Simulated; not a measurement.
# Zn16Pd16, PBE: a self-consistent calculation at fixed positions

Program: an electronic-structure code (development build), plane waves with its own PAW datasets. The cell is a slab in vacuum. It was generated, and needn't be a real material.

## Input

Lengths are in Å, energies in eV and positions fractional. Keys for the starting density, mixing and convergence are left out.

```yaml
crystal:
  lattice:
    - [4.024209, 0.0, 0.0]
    - [0.007333, 3.28487, 0.0]
    - [0.0, 0.0, 44.308565]
  atoms:
    - { symbol: Zn, position: [0.494829, 0.481438, 0.025018] }
    - { symbol: Zn, position: [0.47975, 0.512801, 0.112793] }
    - { symbol: Zn, position: [0.499896, 0.494313, 0.204305] }
    - { symbol: Zn, position: [0.495245, 0.50588, 0.29654] }
    - { symbol: Zn, position: [0.458751, 0.531474, 0.383248] }
    - { symbol: Zn, position: [0.49207, 0.543105, 0.477078] }
    - { symbol: Zn, position: [0.490672, 0.519814, 0.568158] }
    - { symbol: Zn, position: [0.509702, 0.511837, 0.65947] }
    - { symbol: Zn, position: [0.007288, 0.512555, 0.069797] }
    - { symbol: Zn, position: [0.961628, 0.493434, 0.159217] }
    - { symbol: Zn, position: [0.991303, 0.497433, 0.249031] }
    - { symbol: Zn, position: [0.983421, 0.517554, 0.340379] }
    - { symbol: Zn, position: [0.021271, 0.511634, 0.433455] }
    - { symbol: Zn, position: [0.015784, 0.507037, 0.52181] }
    - { symbol: Zn, position: [0.965266, 0.513186, 0.613856] }
    - { symbol: Zn, position: [0.006631, 0.53405, 0.704537] }
    - { symbol: Pd, position: [0.007127, 0.959829, 0.025539] }
    - { symbol: Pd, position: [0.005157, 0.011397, 0.112477] }
    - { symbol: Pd, position: [0.997773, 0.007643, 0.20425] }
    - { symbol: Pd, position: [0.988743, 0.045063, 0.294678] }
    - { symbol: Pd, position: [0.00141, 0.977227, 0.385474] }
    - { symbol: Pd, position: [0.009129, 0.014605, 0.474601] }
    - { symbol: Pd, position: [0.014012, 0.993742, 0.570265] }
    - { symbol: Pd, position: [0.005851, 0.962067, 0.662431] }
    - { symbol: Pd, position: [0.482455, 0.02257, 0.066692] }
    - { symbol: Pd, position: [0.498209, 0.005799, 0.156995] }
    - { symbol: Pd, position: [0.478175, 0.01411, 0.249946] }
    - { symbol: Pd, position: [0.48729, 0.984366, 0.342471] }
    - { symbol: Pd, position: [0.511307, 0.01997, 0.435462] }
    - { symbol: Pd, position: [0.547108, 0.973446, 0.52446] }
    - { symbol: Pd, position: [0.514203, 0.027897, 0.613941] }
    - { symbol: Pd, position: [0.471308, 0.008846, 0.702722] }
kpoints:
  mp_grid: { grid: [5, 6, 1], shift: [0.5, 0.0, 0.0] }
magnetization:
  spin_polarized: false
scf:
  occupations: { method: fermi_dirac, width: 0.1126 }
  lower_state_search: "off"
hamiltonian:
  pseudopotentials: { kind: paw }
  xc: pbe
basis:
  ecutwfc: 420
```

## Result

- Free energy: -164682.2850 eV per cell, -5146.3214 eV per atom (its zero depends on the PAW datasets)
- Energy extrapolated to zero smearing: -164682.1012 eV per cell
- Valence electrons: 480
- k-points at the start of the run: 16
- Spin: not polarised

Electrons near each atom are the smooth valence density's integral over a sphere (radii in Å: Zn 1.40, Pd 1.40). The spheres may overlap, only waves up to 11 Å⁻¹ are summed, and the values aren't ionic charges.

| Atom | Electrons |
|---|---|
| Zn 1 | 11.48 |
| Zn 2 | 11.64 |
| Zn 3 | 11.57 |
| Zn 4 | 11.57 |
| Zn 5 | 11.73 |
| Zn 6 | 11.72 |
| Zn 7 | 11.64 |
| Zn 8 | 11.67 |
| Zn 9 | 11.75 |
| Zn 10 | 11.61 |
| Zn 11 | 11.61 |
| Zn 12 | 11.66 |
| Zn 13 | 11.68 |
| Zn 14 | 11.53 |
| Zn 15 | 11.66 |
| Zn 16 | 11.51 |
| Pd 17 | 17.43 |
| Pd 18 | 17.60 |
| Pd 19 | 17.61 |
| Pd 20 | 17.56 |
| Pd 21 | 17.54 |
| Pd 22 | 17.66 |
| Pd 23 | 17.57 |
| Pd 24 | 17.60 |
| Pd 25 | 17.67 |
| Pd 26 | 17.58 |
| Pd 27 | 17.58 |
| Pd 28 | 17.65 |
| Pd 29 | 17.57 |
| Pd 30 | 17.53 |
| Pd 31 | 17.59 |
| Pd 32 | 17.46 |

Long-wave Fourier components of the smooth valence density, as its integral over the cell times exp(-iG·r), in electrons:

| h k l | d, Å | Re | Im |
|---|---|---|---|
| 0 0 1 | 44.309 | -104 | -120 |
| 0 0 2 | 22.154 | 14.7 | -105 |
| 0 0 3 | 14.770 | 33.1 | -23.5 |
| 0 0 4 | 11.077 | -16.1 | -5.17 |
| 0 0 5 | 8.862 | -20.8 | -39.6 |
| 0 0 6 | 7.385 | 13.3 | -31.1 |
| 0 0 7 | 6.330 | 5.64 | -5.49 |
| 0 0 8 | 5.539 | -20.5 | -1.56 |
| 0 0 9 | 4.923 | 0.63 | -38.6 |
| 0 0 10 | 4.431 | 2.10 | -5.83 |
| 0 0 11 | 4.028 | 0.44 | 0.38 |
| 1 0 0 | 4.024 | 0.78 | -5.44 |
| 1 0 1 | 4.008 | 0.31 | -5.47 |
| 1 0 -1 | 4.008 | 4.55 | 0.20 |

This state isn't known to be the ground state.
